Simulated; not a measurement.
# HfF6Rb2, r2SCAN: a self-consistent calculation at fixed positions

Program: an electronic-structure code (development build), plane waves with its own PAW datasets. The cell matches entry 1534288 of the Crystallography Open Database, at 0.984 times its volume per atom.

## Input

Lengths are in Å, energies in eV and positions fractional. Keys for the starting density, mixing and convergence are left out.

```yaml
crystal:
  lattice:
    - [6.100451, 0.0, 0.0]
    - [-3.050225, 5.283145, 0.0]
    - [0.0, 0.0, 4.788665]
  atoms:
    - { symbol: Hf, position: [0.0, 0.0, 0.0] }
    - { symbol: F, position: [0.167, 0.833, 0.206] }
    - { symbol: F, position: [0.167, 0.334, 0.206] }
    - { symbol: F, position: [0.666, 0.833, 0.206] }
    - { symbol: F, position: [0.833, 0.167, 0.794] }
    - { symbol: F, position: [0.334, 0.167, 0.794] }
    - { symbol: F, position: [0.833, 0.666, 0.794] }
    - { symbol: Rb, position: [0.3333, 0.6667, 0.691] }
    - { symbol: Rb, position: [0.6667, 0.3333, 0.309] }
kpoints:
  mp_grid: { grid: [4, 4, 4], shift: [0.0, 0.0, 0.0] }
magnetization:
  spin_polarized: false
scf:
  occupations: { method: fermi_dirac, width: 0.0405 }
  lower_state_search: "off"
hamiltonian:
  pseudopotentials: { kind: paw }
  xc: r2scan
basis:
  ecutwfc: 500
```

## Result

- Free energy: -27163.2059 eV per cell, -3018.1340 eV per atom (its zero depends on the PAW datasets)
- Energy extrapolated to zero smearing: -27163.2059 eV per cell
- Valence electrons: 86
- k-points at the start of the run: 24
- Spin: not polarised

Electrons near each atom are the smooth valence density's integral over a sphere (radii in Å: Hf 1.40, F 0.96, Rb 1.40). The spheres may overlap, only waves up to 11 Å⁻¹ are summed, and the values aren't ionic charges.

| Atom | Electrons |
|---|---|
| Hf 1 | 24.38 |
| F 2 | 6.76 |
| F 3 | 6.76 |
| F 4 | 6.76 |
| F 5 | 6.76 |
| F 6 | 6.76 |
| F 7 | 6.76 |
| Rb 8 | 7.45 |
| Rb 9 | 7.45 |

Long-wave Fourier components of the smooth valence density, as its integral over the cell times exp(-iG·r), in electrons:

| h k l | d, Å | Re | Im |
|---|---|---|---|
| 0 1 0 | 5.283 | 21.8 | 0.00 |
| 1 0 0 | 5.283 | 21.8 | 0.00 |
| 1 -1 0 | 5.283 | 21.7 | 0.00 |
| 0 0 1 | 4.789 | 27.4 | 0.00 |
| 0 1 1 | 3.548 | 24.3 | 0.00 |
| 0 1 -1 | 3.548 | 20.5 | 0.00 |
| 1 0 1 | 3.548 | 20.5 | 0.00 |
| 1 0 -1 | 3.548 | 24.3 | 0.00 |
| 1 -1 1 | 3.548 | 24.3 | 0.00 |
| 1 -1 -1 | 3.548 | 20.5 | 0.00 |
| 1 1 0 | 3.050 | 14.8 | 0.00 |
| 1 -2 0 | 3.050 | 14.8 | 0.00 |
| 2 -1 0 | 3.050 | 14.8 | 0.00 |
| 0 2 0 | 2.642 | -3.06 | 0.00 |

This state isn't known to be the ground state.
